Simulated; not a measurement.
# K3Au3Sb2, PBE with spin-orbit coupling: a self-consistent calculation at fixed positions

Program: an electronic-structure code (development build), plane waves with its own PAW datasets. The cell is a crystal's, with a point defect. It was generated, and needn't be a real material.

## Input

Lengths are in Å, energies in eV and positions fractional. Keys for the starting density, mixing and convergence are left out.

```yaml
crystal:
  lattice:
    - [6.235476, 0.079129, -0.257395]
    - [-3.04921, 5.471186, 0.115928]
    - [-3.392795, 1.780287, 7.248314]
  atoms:
    - { symbol: K, position: [0.496369, 0.50572, 0.502643] }
    - { symbol: Au, position: [0.501839, 0.993973, 0.99437] }
    - { symbol: Au, position: [0.004873, 0.507869, 0.997598] }
    - { symbol: Sb, position: [0.505351, 0.495796, 0.999559] }
    - { symbol: Au, position: [0.235094, 0.767756, 0.725769] }
    - { symbol: Sb, position: [0.75102, 0.249798, 0.26696] }
    - { symbol: K, position: [0.078521, 0.909123, 0.241523] }
    - { symbol: K, position: [0.925731, 0.088788, 0.761526] }
kpoints:
  mp_grid: { grid: [4, 4, 3], shift: [0.5, 0.0, 0.0] }
magnetization:
  noncollinear: true
  spin_orbit: true
scf:
  occupations: { method: fermi_dirac }
hamiltonian:
  pseudopotentials: { kind: paw_fr }
  xc: pbe
basis:
  ecutwfc: 420
```

## Result

- Free energy: -57148.3587 eV per cell, -7143.5448 eV per atom (its zero depends on the PAW datasets)
- Energy extrapolated to zero smearing: -57148.3130 eV per cell
- Valence electrons: 114
- k-points at the start of the run: 24
- Spin: spinor wavefunctions, with every site's spin moment under 0.01 μB

Electrons near each atom are the smooth valence density's integral over a sphere (radii in Å: K 1.40, Au 1.40, Sb 1.40). The spheres may overlap, only waves up to 11 Å⁻¹ are summed, and the values aren't ionic charges.

| Atom | Electrons |
|---|---|
| K 1 | 7.80 |
| Au 2 | 17.84 |
| Au 3 | 17.78 |
| Sb 4 | 13.27 |
| Au 5 | 17.89 |
| Sb 6 | 13.32 |
| K 7 | 7.85 |
| K 8 | 7.85 |

Long-wave Fourier components of the smooth valence density, as its integral over the cell times exp(-iG·r), in electrons:

| h k l | d, Å | Re | Im |
|---|---|---|---|
| 0 0 1 | 7.106 | 37.2 | 4.90 |
| 0 1 0 | 5.338 | -5.52 | 5.15 |
| 1 -1 -1 | 5.285 | -13.9 | 3.73 |
| 1 0 0 | 5.209 | -5.11 | -3.96 |
| 1 0 -1 | 5.024 | -25.9 | 0.45 |
| 0 1 1 | 4.888 | -24.7 | 1.57 |
| 1 -1 0 | 4.659 | -32.5 | -2.99 |
| 1 -1 -2 | 3.918 | 8.38 | 2.47 |
| 0 1 -1 | 3.837 | 13.7 | -2.05 |
| 1 0 1 | 3.684 | 14.3 | 2.13 |
| 0 0 2 | 3.553 | 8.37 | -0.51 |
| 1 0 -2 | 3.492 | -19.9 | 3.43 |
| 0 1 2 | 3.367 | -19.1 | -1.33 |
| 1 -1 1 | 3.228 | -24.1 | -2.89 |

This state isn't known to be the ground state.
